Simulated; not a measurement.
# Mn2Cl6Rb2, PBE: a self-consistent calculation at fixed positions

Program: an electronic-structure code (development build), plane waves with its own PAW datasets. The cell is a known structure type with other elements put in, at an estimated volume. It was generated, and needn't be a real material.

## Input

Lengths are in Å, energies in eV and positions fractional. Keys for the starting density, mixing and convergence are left out.

```yaml
crystal:
  lattice:
    - [3.711715, 6.428877, 0.0]
    - [-3.711715, 6.428877, 0.0]
    - [0.0, 0.0, 6.235288]
  atoms:
    - { symbol: Mn, position: [0.0, 0.0, 0.0] }
    - { symbol: Mn, position: [0.0, 0.0, 0.5] }
    - { symbol: Cl, position: [0.165, 0.165, 0.25] }
    - { symbol: Cl, position: [0.835, 0.33, 0.75] }
    - { symbol: Cl, position: [0.67, 0.165, 0.25] }
    - { symbol: Cl, position: [0.835, 0.835, 0.75] }
    - { symbol: Cl, position: [0.165, 0.67, 0.25] }
    - { symbol: Cl, position: [0.33, 0.835, 0.75] }
    - { symbol: Rb, position: [0.3333, 0.3334, 0.75] }
    - { symbol: Rb, position: [0.6666, 0.6667, 0.25] }
kpoints:
  mp_grid: { grid: [3, 3, 3], shift: [0.0, 0.0, 0.5] }
magnetization:
  spin_polarized: false
scf:
  occupations: { method: fermi_dirac }
  lower_state_search: "off"
hamiltonian:
  pseudopotentials: { kind: paw }
  xc: pbe
total_charge: -2
basis:
  ecutwfc: 420
```

## Result

- Free energy: -20807.5856 eV per cell, -2080.7586 eV per atom (its zero depends on the PAW datasets)
- Energy extrapolated to zero smearing: -20807.3650 eV per cell
- Valence electrons: 92
- k-points at the start of the run: 8
- Spin: not polarised

Electrons near each atom are the smooth valence density's integral over a sphere (radii in Å: Mn 1.40, Cl 1.28, Rb 1.40). The spheres may overlap, only waves up to 11 Å⁻¹ are summed, and the values aren't ionic charges.

| Atom | Electrons |
|---|---|
| Mn 1 | 14.14 |
| Mn 2 | 14.14 |
| Cl 3 | 6.24 |
| Cl 4 | 6.24 |
| Cl 5 | 6.24 |
| Cl 6 | 6.24 |
| Cl 7 | 6.24 |
| Cl 8 | 6.24 |
| Rb 9 | 7.44 |
| Rb 10 | 7.44 |

Long-wave Fourier components of the smooth valence density, as its integral over the cell times exp(-iG·r), in electrons:

| h k l | d, Å | Re | Im |
|---|---|---|---|
| 0 1 0 | 6.429 | 26.8 | 0.00 |
| 1 0 0 | 6.429 | 26.8 | 0.00 |
| 1 1 0 | 6.429 | 26.8 | 0.00 |
| 0 1 1 | 4.476 | 1.47 | 0.00 |
| 0 1 -1 | 4.476 | -1.47 | 0.00 |
| 1 0 1 | 4.476 | 1.47 | 0.00 |
| 1 0 -1 | 4.476 | -1.47 | 0.00 |
| 1 1 1 | 4.476 | -1.47 | 0.00 |
| 1 1 -1 | 4.476 | 1.47 | 0.00 |
| 1 -1 0 | 3.712 | 24.5 | 0.01 |
| 1 2 0 | 3.712 | 24.5 | 0.00 |
| 2 1 0 | 3.712 | 24.5 | 0.00 |
| 0 2 0 | 3.214 | 5.59 | 0.00 |
| 2 0 0 | 3.214 | 5.59 | 0.00 |

This state isn't known to be the ground state.
